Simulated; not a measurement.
# La2Br6, LC-ωPBE: a self-consistent calculation at fixed positions

Program: an electronic-structure code (development build), plane waves with its own PAW datasets. The cell is a known structure type with other elements put in, at an estimated volume. It was generated, and needn't be a real material.

## Input

Lengths are in Å, energies in eV and positions fractional. Keys for the starting density, mixing and convergence are left out.

```yaml
crystal:
  lattice:
    - [4.088096, 7.080786, 0.0]
    - [-4.088096, 7.080786, 0.0]
    - [0.0, 0.0, 4.525461]
  atoms:
    - { symbol: La, position: [0.3333, 0.3334, 0.25] }
    - { symbol: La, position: [0.6666, 0.6667, 0.75] }
    - { symbol: Br, position: [0.375, 0.917, 0.25] }
    - { symbol: Br, position: [0.083, 0.292, 0.75] }
    - { symbol: Br, position: [0.708, 0.375, 0.25] }
    - { symbol: Br, position: [0.625, 0.083, 0.75] }
    - { symbol: Br, position: [0.917, 0.708, 0.25] }
    - { symbol: Br, position: [0.292, 0.625, 0.75] }
kpoints:
  mp_grid: { grid: [2, 2, 2], shift: [0, 0, 0] }
magnetization:
  spin_polarized: false
scf:
  occupations: { method: fermi_dirac }
hamiltonian:
  pseudopotentials: { kind: paw }
  xc: lc_wpbe
total_charge: 2
basis:
  ecutwfc: 420
```

## Result

The hybrid ran on the mesh above. Its free energy and density were then corrected to a 3×3×4 mesh, by adding the change that a PBE run showed between the two meshes.

- Free energy: -29219.5163 eV per cell, -3652.4395 eV per atom (its zero depends on the PAW datasets)
- Valence electrons: 62
- k-points at the start of the run: 8
- Spin: not polarised

Electrons near each atom are the smooth valence density's integral over a sphere (radii in Å: La 1.40, Br 1.40). The spheres may overlap, only waves up to 11 Å⁻¹ are summed, and the values aren't ionic charges.

| Atom | Electrons |
|---|---|
| La 1 | 7.81 |
| La 2 | 7.81 |
| Br 3 | 5.89 |
| Br 4 | 5.90 |
| Br 5 | 6.02 |
| Br 6 | 5.89 |
| Br 7 | 5.90 |
| Br 8 | 6.02 |

Long-wave Fourier components of the smooth valence density, as its integral over the cell times exp(-iG·r), in electrons:

| h k l | d, Å | Re | Im |
|---|---|---|---|
| 0 1 0 | 7.081 | -9.87 | 0.00 |
| 1 0 0 | 7.081 | -9.74 | 0.00 |
| 1 1 0 | 7.081 | -9.51 | 0.00 |
| 1 -1 0 | 4.088 | 1.29 | 0.01 |
| 1 2 0 | 4.088 | 1.06 | 0.00 |
| 2 1 0 | 4.088 | 1.44 | 0.00 |
| 0 1 1 | 3.813 | -3.40 | 0.00 |
| 0 1 -1 | 3.813 | 3.40 | 0.00 |
| 1 0 1 | 3.813 | -3.02 | 0.00 |
| 1 0 -1 | 3.813 | 3.02 | 0.00 |
| 1 1 1 | 3.813 | 3.08 | 0.00 |
| 1 1 -1 | 3.813 | -3.08 | 0.00 |
| 0 2 0 | 3.540 | -7.43 | 0.00 |
| 2 0 0 | 3.540 | -7.44 | 0.00 |

This state isn't known to be the ground state.
